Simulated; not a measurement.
# Ce2, PBE: a self-consistent calculation at fixed positions

Program: an electronic-structure code (development build), plane waves with its own PAW datasets. The cell is a known structure type with other elements put in, then strained and with its atoms displaced. It was generated, and needn't be a real material.

## Input

Lengths are in Å, energies in eV and positions fractional. Keys for the starting density, mixing and convergence are left out.

```yaml
crystal:
  lattice:
    - [1.868414, 3.25693, -0.038907]
    - [-1.884934, 3.266468, -0.048196]
    - [0.014627, -0.079188, 6.043136]
  atoms:
    - { symbol: Ce, position: [0.318944, 0.314025, 0.248988] }
    - { symbol: Ce, position: [0.659781, 0.675355, 0.761397] }
kpoints:
  mp_grid: { grid: [6, 6, 3], shift: [0.0, 0.0, 0.0] }
magnetization:
  spin_polarized: false
scf:
  occupations: { method: cold, width: 0.0135 }
  lower_state_search: "off"
hamiltonian:
  pseudopotentials: { kind: paw }
  xc: pbe
basis:
  ecutwfc: 420
```

## Result

- Free energy: -13150.5273 eV per cell, -6575.2637 eV per atom (its zero depends on the PAW datasets)
- Energy extrapolated to zero smearing: -13150.5272 eV per cell
- Valence electrons: 24
- k-points at the start of the run: 56
- Spin: not polarised

Electrons near each atom are the smooth valence density's integral over a sphere (radii in Å: Ce 1.40). The spheres may overlap, only waves up to 11 Å⁻¹ are summed, and the values aren't ionic charges.

| Atom | Electrons |
|---|---|
| Ce 1 | 9.32 |
| Ce 2 | 9.32 |

Long-wave Fourier components of the smooth valence density, as its integral over the cell times exp(-iG·r), in electrons:

| h k l | d, Å | Re | Im |
|---|---|---|---|
| 0 0 1 | 6.042 | 0.73 | -0.02 |
| 1 1 0 | 3.261 | -6.11 | -0.61 |
| 0 1 0 | 3.260 | -4.36 | -0.15 |
| 1 0 0 | 3.246 | -4.91 | -0.33 |
| 0 0 2 | 3.021 | -9.03 | 0.59 |
| 1 1 -1 | 2.902 | -6.97 | -0.93 |
| 0 1 -1 | 2.890 | 7.48 | 0.49 |
| 1 0 -1 | 2.870 | 7.11 | 0.71 |
| 1 0 1 | 2.849 | -7.36 | -0.25 |
| 0 1 1 | 2.848 | -7.59 | -0.01 |
| 1 1 1 | 2.838 | 6.36 | 0.43 |
| 1 1 -2 | 2.246 | 2.57 | 0.43 |
| 0 1 -2 | 2.235 | 2.34 | 0.23 |
| 1 0 -2 | 2.221 | 2.54 | 0.34 |

This state isn't known to be the ground state.
